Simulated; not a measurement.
# SCH2, a composed functional: a self-consistent calculation at fixed positions

Program: an electronic-structure code (development build), plane waves with its own PAW datasets. The system is an isolated atom, molecule or cluster in a periodic box.

## Input

Lengths are in Å, energies in eV and positions fractional. Keys for the starting density, mixing and convergence are left out.

```yaml
crystal:
  lattice:
    - [10.59512, 0.0, 0.0]
    - [0.0, 11.26103, 0.0]
    - [0.0, 0.0, 10.985029]
  atoms:
    - { symbol: S, position: [0.570354266, 0.415743327, 0.425763167], spin: 0.5 }
    - { symbol: C, position: [0.47239849, 0.496103799, 0.490560241], spin: 0.5 }
    - { symbol: H, position: [0.455263926, 0.584256673, 0.456095791], spin: 0.0 }
    - { symbol: H, position: [0.429645734, 0.463311071, 0.574236833], spin: 0.0 }
kpoints:
  mp_grid: { grid: [1, 1, 1], shift: [0, 0, 0] }
magnetization:
  spin_polarized: true
scf:
  occupations: { method: fermi_dirac, width: 0.0493 }
hamiltonian:
  pseudopotentials: { kind: paw }
  xc:
    exchange: pbe
    correlation: pbe
    exx: { coeff: 0.461, omega: 0.104 }
basis:
  ecutwfc: 420
total_charge: 1
```

## Result

- Free energy: -1177.6365 eV per cell, -294.4091 eV per atom (its zero depends on the PAW datasets)
- Valence electrons: 11
- k-points at the start of the run: 1
- Spin: collinear
- Total spin moment of the cell: about 1.0 μB

Electrons near each atom are the smooth valence density's integral over a sphere (radii in Å: S 1.32, C 1.06, H 0.66). The spheres may overlap, only waves up to 11 Å⁻¹ are summed, and the values aren't ionic charges. The spin moments are the program's own, from other spheres that don't overlap.

| Atom | Electrons | Spin moment, μB |
|---|---|---|
| S 1 | 5.43 | 0.24 |
| C 2 | 4.41 | -0.02 |
| H 3 | 0.85 | 0.03 |
| H 4 | 0.83 | 0.03 |

Long-wave Fourier components of the smooth valence density, as its integral over the cell times exp(-iG·r), in electrons:

| h k l | d, Å | Re | Im |
|---|---|---|---|
| 0 1 0 | 11.261 | -9.71 | -2.48 |
| 0 0 1 | 10.985 | -9.84 | -2.39 |
| 1 0 0 | 10.595 | -9.81 | 0.98 |
| 0 1 1 | 7.863 | 7.79 | 4.02 |
| 0 1 -1 | 7.863 | 9.65 | 0.12 |
| 1 1 0 | 7.717 | 9.72 | 1.43 |
| 1 -1 0 | 7.717 | 7.65 | -2.75 |
| 1 0 1 | 7.626 | 9.75 | 1.34 |
| 1 0 -1 | 7.626 | 7.86 | -2.79 |
| 1 1 1 | 6.314 | -8.72 | -3.45 |
| 1 1 -1 | 6.314 | -8.71 | 0.88 |
| 1 -1 1 | 6.314 | -8.52 | 1.00 |
| 1 -1 -1 | 6.314 | -5.38 | 3.41 |
| 0 2 0 | 5.630 | 6.60 | 3.65 |

This state isn't known to be the ground state.
